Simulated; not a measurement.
# Br6TeCs2, PBE: a self-consistent calculation at fixed positions

Program: an electronic-structure code (development build), plane waves with its own PAW datasets. The cell matches entry 7222860 of the Crystallography Open Database, at 0.992 times its volume per atom.

## Input

Lengths are in Å, energies in eV and positions fractional. Keys for the starting density, mixing and convergence are left out.

```yaml
crystal:
  lattice:
    - [0.0, 5.421456, 5.421456]
    - [5.421456, 0.0, 5.421456]
    - [5.421456, 5.421456, 0.0]
  atoms:
    - { symbol: Br, position: [0.7514, 0.2486, 0.2486] }
    - { symbol: Br, position: [0.2486, 0.7514, 0.2486] }
    - { symbol: Br, position: [0.2486, 0.7514, 0.7514] }
    - { symbol: Br, position: [0.7514, 0.2486, 0.7514] }
    - { symbol: Br, position: [0.2486, 0.2486, 0.7514] }
    - { symbol: Br, position: [0.7514, 0.7514, 0.2486] }
    - { symbol: Te, position: [0.0, 0.0, 0.0] }
    - { symbol: Cs, position: [0.25, 0.25, 0.25] }
    - { symbol: Cs, position: [0.75, 0.75, 0.75] }
kpoints:
  mp_grid: { grid: [3, 3, 3], shift: [0.0, 0.0, 0.0] }
magnetization:
  spin_polarized: false
scf:
  occupations: { method: fermi_dirac }
  lower_state_search: "off"
hamiltonian:
  pseudopotentials: { kind: paw }
  xc: pbe
basis:
  ecutwfc: 420
```

## Result

- Free energy: -35030.3587 eV per cell, -3892.2621 eV per atom (its zero depends on the PAW datasets)
- Energy extrapolated to zero smearing: -35030.3587 eV per cell
- Valence electrons: 76
- k-points at the start of the run: 4
- Spin: not polarised

Electrons near each atom are the smooth valence density's integral over a sphere (radii in Å: Br 1.40, Te 1.40, Cs 1.40). The spheres may overlap, only waves up to 11 Å⁻¹ are summed, and the values aren't ionic charges.

| Atom | Electrons |
|---|---|
| Br 1 | 6.06 |
| Br 2 | 6.06 |
| Br 3 | 6.06 |
| Br 4 | 6.06 |
| Br 5 | 6.06 |
| Br 6 | 6.06 |
| Te 7 | 13.85 |
| Cs 8 | 6.68 |
| Cs 9 | 6.68 |

Long-wave Fourier components of the smooth valence density, as its integral over the cell times exp(-iG·r), in electrons:

| h k l | d, Å | Re | Im |
|---|---|---|---|
| 0 0 1 | 6.260 | 13.9 | 0.00 |
| 0 1 0 | 6.260 | 13.9 | 0.00 |
| 1 0 0 | 6.260 | 13.9 | 0.00 |
| 1 1 1 | 6.260 | 13.9 | 0.00 |
| 0 1 1 | 5.421 | 11.4 | 0.00 |
| 1 0 1 | 5.421 | 11.4 | 0.00 |
| 1 1 0 | 5.421 | 11.4 | 0.00 |
| 1 2 1 | 3.833 | 11.5 | 0.00 |
| 2 1 1 | 3.833 | 11.5 | 0.00 |
| 0 1 -1 | 3.833 | 11.5 | 0.00 |
| 1 0 -1 | 3.833 | 11.5 | 0.00 |
| 1 1 2 | 3.833 | 11.5 | 0.00 |
| 1 -1 0 | 3.833 | 11.5 | 0.00 |
| 0 1 2 | 3.269 | 9.80 | 0.00 |

This state isn't known to be the ground state.
